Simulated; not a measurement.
# Ba2CaOsO6, r2SCAN: a self-consistent calculation at fixed positions

Program: an electronic-structure code (development build), plane waves with its own PAW datasets. The cell matches entry 1529019 of the Crystallography Open Database, at 1.019 times its volume per atom.

## Input

Lengths are in Å, energies in eV and positions fractional. Keys for the starting density, mixing and convergence are left out.

```yaml
crystal:
  lattice:
    - [0.0, 4.205553, 4.205553]
    - [4.205553, 0.0, 4.205553]
    - [4.205553, 4.205553, 0.0]
  atoms:
    - { symbol: Ba, position: [0.25, 0.25, 0.25] }
    - { symbol: Ba, position: [0.75, 0.75, 0.75] }
    - { symbol: Ca, position: [0.5, 0.5, 0.5] }
    - { symbol: Os, position: [0.0, 0.0, 0.0] }
    - { symbol: O, position: [0.767, 0.233, 0.233] }
    - { symbol: O, position: [0.233, 0.767, 0.233] }
    - { symbol: O, position: [0.233, 0.767, 0.767] }
    - { symbol: O, position: [0.767, 0.233, 0.767] }
    - { symbol: O, position: [0.233, 0.233, 0.767] }
    - { symbol: O, position: [0.767, 0.767, 0.233] }
kpoints:
  mp_grid: { grid: [4, 4, 4], shift: [0.0, 0.0, 0.0] }
magnetization:
  spin_polarized: false
scf:
  occupations: { method: fermi_dirac }
  lower_state_search: "off"
hamiltonian:
  pseudopotentials: { kind: paw }
  xc: r2scan
basis:
  ecutwfc: 500
```

## Result

- Free energy: -28569.0925 eV per cell, -2856.9092 eV per atom (its zero depends on the PAW datasets)
- Energy extrapolated to zero smearing: -28568.9794 eV per cell
- Valence electrons: 82
- k-points at the start of the run: 8
- Spin: not polarised

Electrons near each atom are the smooth valence density's integral over a sphere (radii in Å: Ba 1.40, Ca 1.40, Os 1.40, O 0.95). The spheres may overlap, only waves up to 11 Å⁻¹ are summed, and the values aren't ionic charges.

| Atom | Electrons |
|---|---|
| Ba 1 | 7.34 |
| Ba 2 | 7.34 |
| Ca 3 | 8.84 |
| Os 4 | 15.47 |
| O 5 | 5.70 |
| O 6 | 5.70 |
| O 7 | 5.70 |
| O 8 | 5.70 |
| O 9 | 5.70 |
| O 10 | 5.70 |

Long-wave Fourier components of the smooth valence density, as its integral over the cell times exp(-iG·r), in electrons:

| h k l | d, Å | Re | Im |
|---|---|---|---|
| 0 0 1 | 4.856 | 8.14 | 0.00 |
| 0 1 0 | 4.856 | 8.14 | 0.00 |
| 1 0 0 | 4.856 | 8.14 | 0.00 |
| 1 1 1 | 4.856 | 8.14 | 0.00 |
| 0 1 1 | 4.206 | 18.4 | 0.00 |
| 1 0 1 | 4.206 | 18.4 | 0.00 |
| 1 1 0 | 4.206 | 18.4 | 0.00 |
| 0 1 -1 | 2.974 | 12.4 | 0.00 |
| 1 0 -1 | 2.974 | 12.4 | 0.00 |
| 1 1 2 | 2.974 | 12.4 | 0.00 |
| 1 2 1 | 2.974 | 12.4 | 0.00 |
| 1 -1 0 | 2.974 | 12.4 | 0.00 |
| 2 1 1 | 2.974 | 12.4 | 0.00 |
| 0 1 2 | 2.536 | 1.63 | 0.00 |

This state isn't known to be the ground state.
